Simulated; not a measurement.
# DyF3, r2SCAN: a self-consistent calculation at fixed positions

Program: an electronic-structure code (development build), plane waves with its own PAW datasets. The system is an isolated atom, molecule or cluster in a periodic box.

## Input

Lengths are in Å, energies in eV and positions fractional. Keys for the starting density, mixing and convergence are left out.

```yaml
crystal:
  lattice:
    - [14.132438, 0.0, 0.0]
    - [0.0, 13.636538, 0.0]
    - [0.0, 0.0, 11.343535]
  atoms:
    - { symbol: Dy, position: [0.502314085, 0.455980579, 0.478819868], spin: 5 }
    - { symbol: F, position: [0.644250146, 0.372306717, 0.556786079] }
    - { symbol: F, position: [0.355749854, 0.368686904, 0.447804983] }
    - { symbol: F, position: [0.510192519, 0.631313096, 0.443213921] }
kpoints:
  mp_grid: { grid: [1, 1, 1], shift: [0.0, 0.0, 0.0] }
magnetization:
  spin_polarized: true
scf:
  occupations: { method: fermi_dirac }
hamiltonian:
  pseudopotentials: { kind: paw }
  xc: r2scan
basis:
  ecutwfc: 500
```

## Result

- Free energy: -13048.5202 eV per cell, -3262.1300 eV per atom (its zero depends on the PAW datasets)
- Energy extrapolated to zero smearing: -13048.5027 eV per cell
- Valence electrons: 41
- k-points at the start of the run: 1
- Spin: collinear
- Total spin moment of the cell: about 5.0 μB

Electrons near each atom are the smooth valence density's integral over a sphere (radii in Å: Dy 1.40, F 0.96). The spheres may overlap, only waves up to 11 Å⁻¹ are summed, and the values aren't ionic charges. The spin moments are the program's own, from other spheres that don't overlap.

| Atom | Electrons | Spin moment, μB |
|---|---|---|
| Dy 1 | 17.36 | 4.81 |
| F 2 | 6.61 | 0.05 |
| F 3 | 6.62 | 0.03 |
| F 4 | 6.62 | 0.03 |

Long-wave Fourier components of the smooth valence density, as its integral over the cell times exp(-iG·r), in electrons:

| h k l | d, Å | Re | Im |
|---|---|---|---|
| 1 0 0 | 14.132 | -34.6 | 0.73 |
| 0 1 0 | 13.636 | -32.5 | -10.2 |
| 0 0 1 | 11.344 | -38.5 | -4.74 |
| 1 1 0 | 9.813 | 27.7 | 5.35 |
| 1 -1 0 | 9.813 | 28.5 | -6.66 |
| 1 0 1 | 8.846 | 28.9 | 4.09 |
| 1 0 -1 | 8.846 | 36.2 | -5.36 |
| 0 1 1 | 8.721 | 32.0 | 13.4 |
| 0 1 -1 | 8.721 | 29.3 | 5.88 |
| 1 1 1 | 7.421 | -25.0 | -6.11 |
| 1 1 -1 | 7.421 | -27.4 | -4.27 |
| 1 -1 1 | 7.421 | -23.2 | -0.28 |
| 1 -1 -1 | 7.421 | -30.7 | 13.0 |
| 2 0 0 | 7.066 | 20.6 | -1.39 |

This state isn't known to be the ground state.
